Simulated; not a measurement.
# HoRh3, r2SCAN: a self-consistent calculation at fixed positions

Program: an electronic-structure code (development build), plane waves with its own PAW datasets. The cell is a known structure type with other elements put in, then strained and with its atoms displaced. It was generated, and needn't be a real material.

## Input

Lengths are in Å, energies in eV and positions fractional. Keys for the starting density, mixing and convergence are left out.

```yaml
crystal:
  lattice:
    - [3.865305, -0.038009, -0.008253]
    - [-0.038009, 3.920015, -0.065825]
    - [-0.008253, -0.065825, 4.022133]
  atoms:
    - { symbol: Ho, position: [0.98813, 0.007401, 0.009592] }
    - { symbol: Rh, position: [0.001555, 0.50284, 0.537545] }
    - { symbol: Rh, position: [0.468083, 0.975229, 0.500466] }
    - { symbol: Rh, position: [0.48783, 0.505608, 0.014785] }
kpoints:
  mp_grid: { grid: [5, 5, 5], shift: [0.0, 0.5, 0.0] }
magnetization:
  spin_polarized: false
scf:
  occupations: { method: fermi_dirac, width: 0.0223 }
  lower_state_search: standard
hamiltonian:
  pseudopotentials: { kind: paw }
  xc: r2scan
basis:
  ecutwfc: 500
```

## Result

- Free energy: -30575.0948 eV per cell, -7643.7737 eV per atom (its zero depends on the PAW datasets)
- Energy extrapolated to zero smearing: -30575.0826 eV per cell
- Valence electrons: 72
- k-points at the start of the run: 63
- Spin: not polarised

Electrons near each atom are the smooth valence density's integral over a sphere (radii in Å: Ho 1.40, Rh 1.40). The spheres may overlap, only waves up to 11 Å⁻¹ are summed, and the values aren't ionic charges.

| Atom | Electrons |
|---|---|
| Ho 1 | 19.36 |
| Rh 2 | 16.44 |
| Rh 3 | 16.45 |
| Rh 4 | 16.45 |

Long-wave Fourier components of the smooth valence density, as its integral over the cell times exp(-iG·r), in electrons:

| h k l | d, Å | Re | Im |
|---|---|---|---|
| 0 0 1 | 4.020 | 3.31 | 0.91 |
| 0 1 0 | 3.918 | 2.84 | 1.93 |
| 1 0 0 | 3.865 | 3.24 | -2.47 |
| 0 1 -1 | 2.854 | 2.68 | 0.19 |
| 1 0 -1 | 2.793 | 2.85 | -0.20 |
| 1 0 1 | 2.780 | 2.88 | 4.77 |
| 1 -1 0 | 2.779 | 2.63 | 2.12 |
| 0 1 1 | 2.760 | 2.56 | -4.11 |
| 1 1 0 | 2.725 | 3.36 | -2.40 |
| 1 -1 1 | 2.308 | 35.0 | -0.69 |
| 1 1 -1 | 2.284 | 34.0 | 6.51 |
| 1 -1 -1 | 2.265 | 33.9 | 5.84 |
| 1 1 1 | 2.228 | 33.0 | -0.08 |
| 0 0 2 | 2.010 | 28.6 | -5.45 |

This state isn't known to be the ground state.
